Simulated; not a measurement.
# S2Pr, PBEsol +U: a self-consistent calculation at fixed positions

Program: an electronic-structure code (development build), plane waves with its own PAW datasets. The cell is a known structure type with other elements put in, then strained and with its atoms displaced. It was generated, and needn't be a real material.

## Input

Lengths are in Å, energies in eV and positions fractional. Keys for the starting density, mixing and convergence are left out.

```yaml
crystal:
  lattice:
    - [3.622558, -0.004658, -0.010159]
    - [-1.830725, 1.042081, 6.457969]
    - [1.815313, -3.137205, -0.002549]
  atoms:
    - { symbol: S, position: [0.277005, 0.763883, 0.23937] }
    - { symbol: S, position: [0.769302, 0.253701, 0.75476] }
    - { symbol: Pr, position: [0.999442, 0.00341, 0.016003], spin: 2.0 }
kpoints:
  mp_grid: { grid: [6, 3, 6], shift: [0.5, 0.0, 0.0] }
magnetization:
  spin_polarized: true
scf:
  occupations: { method: gaussian, width: 0.0835 }
hamiltonian:
  pseudopotentials: { kind: paw }
  xc: pbesol
  hubbard:
    projectors: atomic
    sites: [{ species: Pr, l: f, u_eff: 3.65 }]
    double_counting: amf
basis:
  ecutwfc: 420
```

## Result

- Free energy: -8616.3788 eV per cell, -2872.1263 eV per atom (its zero depends on the PAW datasets)
- Energy extrapolated to zero smearing: -8616.3774 eV per cell
- Valence electrons: 25
- k-points at the start of the run: 54
- Spin: collinear
- Total spin moment of the cell: about 0.3 μB

Electrons near each atom are the smooth valence density's integral over a sphere (radii in Å: S 1.32, Pr 1.40). The spheres may overlap, only waves up to 11 Å⁻¹ are summed, and the values aren't ionic charges. The spin moments are the program's own, from other spheres that don't overlap.

| Atom | Electrons | Spin moment, μB |
|---|---|---|
| S 1 | 5.38 | 0.08 |
| S 2 | 5.33 | 0.10 |
| Pr 3 | 10.73 | 0.07 |

Eigenvalues of the Hubbard occupation matrices (spin up; spin down):

- Pr 3 4f: 0.00 0.03 0.03 0.05 0.08 0.09 0.91; 0.00 0.02 0.03 0.03 0.08 0.09 0.88

Long-wave Fourier components of the smooth valence density, as its integral over the cell times exp(-iG·r), in electrons:

| h k l | d, Å | Re | Im |
|---|---|---|---|
| 0 1 0 | 6.454 | 10.8 | -0.25 |
| 0 2 0 | 3.227 | 0.40 | 0.39 |
| 1 -1 1 | 3.102 | 5.47 | -0.41 |
| 0 0 1 | 3.095 | 6.03 | -0.60 |
| 1 0 0 | 3.090 | 5.62 | 0.05 |
| 1 -1 0 | 2.986 | 0.36 | 0.62 |
| 1 0 1 | 2.983 | 0.40 | 0.12 |
| 0 1 -1 | 2.981 | 0.36 | 0.83 |
| 1 -2 1 | 2.639 | 8.72 | -0.32 |
| 0 1 1 | 2.633 | 8.58 | -0.69 |
| 1 1 0 | 2.623 | 8.44 | -0.90 |
| 1 -2 0 | 2.442 | 3.60 | 0.21 |
| 0 2 -1 | 2.435 | 3.33 | 0.31 |
| 1 1 1 | 2.434 | 3.67 | -0.43 |

This state isn't known to be the ground state. An open f shell has many self-consistent states, and a run often ends in a higher one.
